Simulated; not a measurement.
# TmS, PBE +U: a self-consistent calculation at fixed positions

Program: an electronic-structure code (development build), plane waves with its own PAW datasets. The cell is a known structure type with other elements put in, at an estimated volume. It was generated, and needn't be a real material.

## Input

Lengths are in Å, energies in eV and positions fractional. Keys for the starting density, mixing and convergence are left out.

```yaml
crystal:
  lattice:
    - [0.0, 2.8430698, 2.8430698]
    - [2.8430698, 0.0, 2.8430698]
    - [2.8430698, 2.8430698, 0.0]
  atoms:
    - { symbol: Tm, position: [0.0, 0.0, 0.0], spin: 1.0 }
    - { symbol: S, position: [0.5, 0.5, 0.5] }
kpoints:
  mp_grid: { grid: [6, 6, 6], shift: [0.0, 0.0, 0.0] }
magnetization:
  spin_polarized: true
scf:
  occupations: { method: fermi_dirac }
hamiltonian:
  pseudopotentials: { kind: paw }
  xc: pbe
  hubbard:
    projectors: all-electron-ortho-atomic
    sites: [{ species: Tm, l: f, u_eff: 5.54 }]
basis:
  ecutwfc: 420
```

## Result

- Free energy: -13817.4042 eV per cell, -6908.7021 eV per atom (its zero depends on the PAW datasets)
- Energy extrapolated to zero smearing: -13817.4001 eV per cell
- Valence electrons: 29
- k-points at the start of the run: 112 (the crystal's symmetry wasn't imposed)
- Spin: collinear
- Total spin moment of the cell: about 1.0 μB

Electrons near each atom are the smooth valence density's integral over a sphere (radii in Å: Tm 1.40, S 1.32). The spheres may overlap, only waves up to 11 Å⁻¹ are summed, and the values aren't ionic charges. The spin moments are the program's own, from other spheres that don't overlap.

| Atom | Electrons | Spin moment, μB |
|---|---|---|
| Tm 1 | 20.96 | 1.02 |
| S 2 | 5.38 | -0.01 |

Eigenvalues of the Hubbard occupation matrices (spin up; spin down):

- Tm 1 4f: 0.99 0.99 1.00 1.00 1.00 1.00 1.00; 0.00 0.99 0.99 0.99 0.99 0.99 0.99

Long-wave Fourier components of the smooth valence density, as its integral over the cell times exp(-iG·r), in electrons:

| h k l | d, Å | Re | Im |
|---|---|---|---|
| 0 0 1 | 3.283 | 13.6 | 0.00 |
| 0 1 0 | 3.283 | 13.6 | 0.00 |
| 1 0 0 | 3.283 | 13.6 | 0.00 |
| 1 1 1 | 3.283 | 13.6 | 0.00 |
| 0 1 1 | 2.843 | 17.9 | 0.00 |
| 1 0 1 | 2.843 | 17.9 | 0.00 |
| 1 1 0 | 2.843 | 17.9 | 0.00 |
| 0 1 -1 | 2.010 | 12.6 | 0.00 |
| 1 0 -1 | 2.010 | 12.6 | 0.00 |
| 1 1 2 | 2.010 | 12.6 | 0.00 |
| 1 2 1 | 2.010 | 12.6 | 0.00 |
| 1 -1 0 | 2.010 | 12.6 | 0.00 |
| 2 1 1 | 2.010 | 12.6 | 0.00 |
| 0 1 2 | 1.714 | 9.68 | 0.00 |

This state isn't known to be the ground state. An open f shell has many self-consistent states, and a run often ends in a higher one.
